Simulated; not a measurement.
# Si2SrPd2, a composed functional: a self-consistent calculation at fixed positions

Program: an electronic-structure code (development build), plane waves with its own PAW datasets. The cell is strained, with displaced atoms. It was generated, and needn't be a real material.

## Input

Lengths are in Å, energies in eV and positions fractional. Keys for the starting density, mixing and convergence are left out.

```yaml
crystal:
  lattice:
    - [-0.067539, 4.281146, 0.04151]
    - [4.150682, -0.067539, -0.07596]
    - [2.128599, 2.059245, -4.990134]
  atoms:
    - { symbol: Si, position: [0.373331, 0.356867, 0.261489] }
    - { symbol: Si, position: [0.621035, 0.627302, 0.759795] }
    - { symbol: Sr, position: [0.981901, 0.961311, 0.013713] }
    - { symbol: Pd, position: [0.745046, 0.249305, 0.521543], spin: 1.0 }
    - { symbol: Pd, position: [0.253135, 0.736265, 0.509497], spin: 1.0 }
kpoints:
  mp_grid: { grid: [3, 3, 2], shift: [0, 0, 0] }
magnetization:
  spin_polarized: true
scf:
  occupations: { method: cold, width: 0.0272 }
hamiltonian:
  pseudopotentials: { kind: paw }
  xc:
    exchange: pbe
    correlation: pbe
    exx: { coeff: 0.337, omega: 0.261 }
basis:
  ecutwfc: 420
```

## Result

The hybrid ran on the mesh above. Its free energy and density were then corrected to a 5×5×4 mesh, by adding the change that a PBE run showed between the two meshes.

- Free energy: -18776.6990 eV per cell, -3755.3398 eV per atom (its zero depends on the PAW datasets)
- Valence electrons: 54
- k-points at the start of the run: 10
- Spin: collinear
- Total spin moment of the cell: about 0.0 μB

Electrons near each atom are the smooth valence density's integral over a sphere (radii in Å: Si 1.40, Sr 1.40, Pd 1.40). The spheres may overlap, only waves up to 11 Å⁻¹ are summed, and the values aren't ionic charges. The spin moments are the program's own, from other spheres that don't overlap.

| Atom | Electrons | Spin moment, μB |
|---|---|---|
| Si 1 | 3.58 | 0.01 |
| Si 2 | 3.64 | 0.01 |
| Sr 3 | 8.13 | 0.01 |
| Pd 4 | 17.63 | 0.01 |
| Pd 5 | 17.63 | 0.01 |

Long-wave Fourier components of the smooth valence density, as its integral over the cell times exp(-iG·r), in electrons:

| h k l | d, Å | Re | Im |
|---|---|---|---|
| 0 0 1 | 4.970 | -23.2 | 2.35 |
| 1 0 0 | 3.957 | 2.63 | 0.65 |
| 1 0 1 | 3.904 | 3.08 | 0.34 |
| 0 1 1 | 3.876 | 5.34 | 0.89 |
| 0 1 0 | 3.780 | 2.26 | 1.26 |
| 1 -1 0 | 3.026 | -16.7 | 0.26 |
| 1 1 1 | 2.932 | -16.6 | 2.26 |
| 1 0 -1 | 2.643 | 6.07 | 1.00 |
| 0 1 2 | 2.634 | 2.32 | 0.57 |
| 1 -1 -1 | 2.630 | 24.6 | 1.03 |
| 1 0 2 | 2.597 | 5.66 | -0.51 |
| 0 1 -1 | 2.545 | 4.32 | 1.30 |
| 1 -1 1 | 2.541 | 23.4 | -3.52 |
| 1 1 2 | 2.539 | 23.4 | -2.22 |

This state isn't known to be the ground state.
